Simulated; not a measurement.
# DyCl6LiRb2, PBE: a self-consistent calculation at fixed positions

Program: an electronic-structure code (development build), plane waves with its own PAW datasets. The cell is a known structure type with other elements put in, at an estimated volume. It was generated, and needn't be a real material.

## Input

Lengths are in Å, energies in eV and positions fractional. Keys for the starting density, mixing and convergence are left out.

```yaml
crystal:
  lattice:
    - [0.0, 5.13583302, 5.13583302]
    - [5.13583302, 0.0, 5.13583302]
    - [5.13583302, 5.13583302, 0.0]
  atoms:
    - { symbol: Dy, position: [0.0, 0.0, 0.0] }
    - { symbol: Cl, position: [0.74954, 0.25046, 0.25046] }
    - { symbol: Cl, position: [0.25046, 0.74954, 0.25046] }
    - { symbol: Cl, position: [0.25046, 0.74954, 0.74954] }
    - { symbol: Cl, position: [0.74954, 0.25046, 0.74954] }
    - { symbol: Cl, position: [0.25046, 0.25046, 0.74954] }
    - { symbol: Cl, position: [0.74954, 0.74954, 0.25046] }
    - { symbol: Li, position: [0.5, 0.5, 0.5] }
    - { symbol: Rb, position: [0.25, 0.25, 0.25] }
    - { symbol: Rb, position: [0.75, 0.75, 0.75] }
kpoints:
  mp_grid: { grid: [3, 3, 3], shift: [0.0, 0.0, 0.0] }
magnetization:
  spin_polarized: true
scf:
  occupations: { method: fermi_dirac }
hamiltonian:
  pseudopotentials: { kind: paw }
  xc: pbe
basis:
  ecutwfc: 420
```

## Result

- Free energy: -23842.3553 eV per cell, -2384.2355 eV per atom (its zero depends on the PAW datasets)
- Energy extrapolated to zero smearing: -23842.2595 eV per cell
- Valence electrons: 83
- k-points at the start of the run: 4
- Spin: collinear
- Total spin moment of the cell: about 5.0 μB

Electrons near each atom are the smooth valence density's integral over a sphere (radii in Å: Dy 1.40, Cl 1.28, Li 1.40, Rb 1.40). The spheres may overlap, only waves up to 11 Å⁻¹ are summed, and the values aren't ionic charges. The spin moments are the program's own, from other spheres that don't overlap.

| Atom | Electrons | Spin moment, μB |
|---|---|---|
| Dy 1 | 17.85 | 4.85 |
| Cl 2 | 6.26 | 0.01 |
| Cl 3 | 6.26 | 0.01 |
| Cl 4 | 6.26 | 0.01 |
| Cl 5 | 6.26 | 0.01 |
| Cl 6 | 6.26 | 0.01 |
| Cl 7 | 6.26 | 0.01 |
| Li 8 | 2.60 | 0.00 |
| Rb 9 | 7.44 | 0.00 |
| Rb 10 | 7.44 | 0.00 |

Long-wave Fourier components of the smooth valence density, as its integral over the cell times exp(-iG·r), in electrons:

| h k l | d, Å | Re | Im |
|---|---|---|---|
| 0 0 1 | 5.930 | 14.6 | 0.00 |
| 0 1 0 | 5.930 | 14.6 | 0.00 |
| 1 0 0 | 5.930 | 14.6 | 0.00 |
| 1 1 1 | 5.930 | 14.6 | 0.00 |
| 0 1 1 | 5.136 | 16.8 | 0.00 |
| 1 0 1 | 5.136 | 16.8 | 0.00 |
| 1 1 0 | 5.136 | 16.8 | 0.00 |
| 1 2 1 | 3.632 | 17.4 | 0.00 |
| 2 1 1 | 3.632 | 17.4 | 0.00 |
| 0 1 -1 | 3.632 | 17.4 | 0.00 |
| 1 0 -1 | 3.632 | 17.4 | 0.00 |
| 1 1 2 | 3.632 | 17.4 | 0.00 |
| 1 -1 0 | 3.632 | 17.4 | 0.00 |
| 0 1 2 | 3.097 | 11.0 | 0.00 |

This state isn't known to be the ground state. An open f shell has many self-consistent states, and a run often ends in a higher one.
